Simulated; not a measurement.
# K2NaF6W, PBE: a self-consistent calculation at fixed positions

Program: an electronic-structure code (development build), plane waves with its own PAW datasets. The cell is a known structure type with other elements put in, at an estimated volume. It was generated, and needn't be a real material.

## Input

Lengths are in Å, energies in eV and positions fractional. Keys for the starting density, mixing and convergence are left out.

```yaml
crystal:
  lattice:
    - [0.0, 4.201006, 4.201006]
    - [4.201006, 0.0, 4.201006]
    - [4.201006, 4.201006, 0.0]
  atoms:
    - { symbol: K, position: [0.25, 0.25, 0.25] }
    - { symbol: K, position: [0.75, 0.75, 0.75] }
    - { symbol: Na, position: [0.5, 0.5, 0.5] }
    - { symbol: F, position: [0.76, 0.24, 0.24] }
    - { symbol: F, position: [0.24, 0.76, 0.24] }
    - { symbol: F, position: [0.24, 0.76, 0.76] }
    - { symbol: F, position: [0.76, 0.24, 0.76] }
    - { symbol: F, position: [0.24, 0.24, 0.76] }
    - { symbol: F, position: [0.76, 0.76, 0.24] }
    - { symbol: W, position: [0.0, 0.0, 0.0] }
kpoints:
  mp_grid: { grid: [4, 4, 4], shift: [0.0, 0.0, 0.0] }
magnetization:
  spin_polarized: true
  magnetic_field: 21.58
scf:
  occupations: { method: fermi_dirac }
hamiltonian:
  pseudopotentials: { kind: paw }
  xc: pbe
basis:
  ecutwfc: 420
```

## Result

- Free energy: -19805.0055 eV per cell, -1980.5005 eV per atom (its zero depends on the PAW datasets)
- Energy extrapolated to zero smearing: -19805.0047 eV per cell
- Valence electrons: 83
- k-points at the start of the run: 8
- Spin: collinear
- Total spin moment of the cell: about 3.0 μB

Electrons near each atom are the smooth valence density's integral over a sphere (radii in Å: K 1.40, Na 1.40, F 0.96, W 1.40). The spheres may overlap, only waves up to 11 Å⁻¹ are summed, and the values aren't ionic charges. The spin moments are the program's own, from other spheres that don't overlap.

| Atom | Electrons | Spin moment, μB |
|---|---|---|
| K 1 | 7.80 | 0.00 |
| K 2 | 7.80 | 0.00 |
| Na 3 | 8.65 | 0.00 |
| F 4 | 6.75 | 0.05 |
| F 5 | 6.75 | 0.05 |
| F 6 | 6.75 | 0.05 |
| F 7 | 6.75 | 0.05 |
| F 8 | 6.75 | 0.05 |
| F 9 | 6.75 | 0.05 |
| W 10 | 12.90 | 1.34 |

Long-wave Fourier components of the smooth valence density, as its integral over the cell times exp(-iG·r), in electrons:

| h k l | d, Å | Re | Im |
|---|---|---|---|
| 0 0 1 | 4.851 | 5.19 | 0.00 |
| 0 1 0 | 4.851 | 5.19 | 0.00 |
| 1 0 0 | 4.851 | 5.19 | 0.00 |
| 1 1 1 | 4.851 | 5.19 | 0.00 |
| 0 1 1 | 4.201 | 17.0 | 0.00 |
| 1 0 1 | 4.201 | 17.0 | 0.00 |
| 1 1 0 | 4.201 | 17.0 | 0.00 |
| 1 2 1 | 2.971 | 13.1 | 0.00 |
| 2 1 1 | 2.971 | 13.1 | 0.00 |
| 0 1 -1 | 2.971 | 13.1 | 0.00 |
| 1 0 -1 | 2.971 | 13.1 | 0.00 |
| 1 1 2 | 2.971 | 13.1 | 0.00 |
| 1 -1 0 | 2.971 | 13.1 | 0.00 |
| 0 1 2 | 2.533 | -0.79 | 0.00 |

This state isn't known to be the ground state.
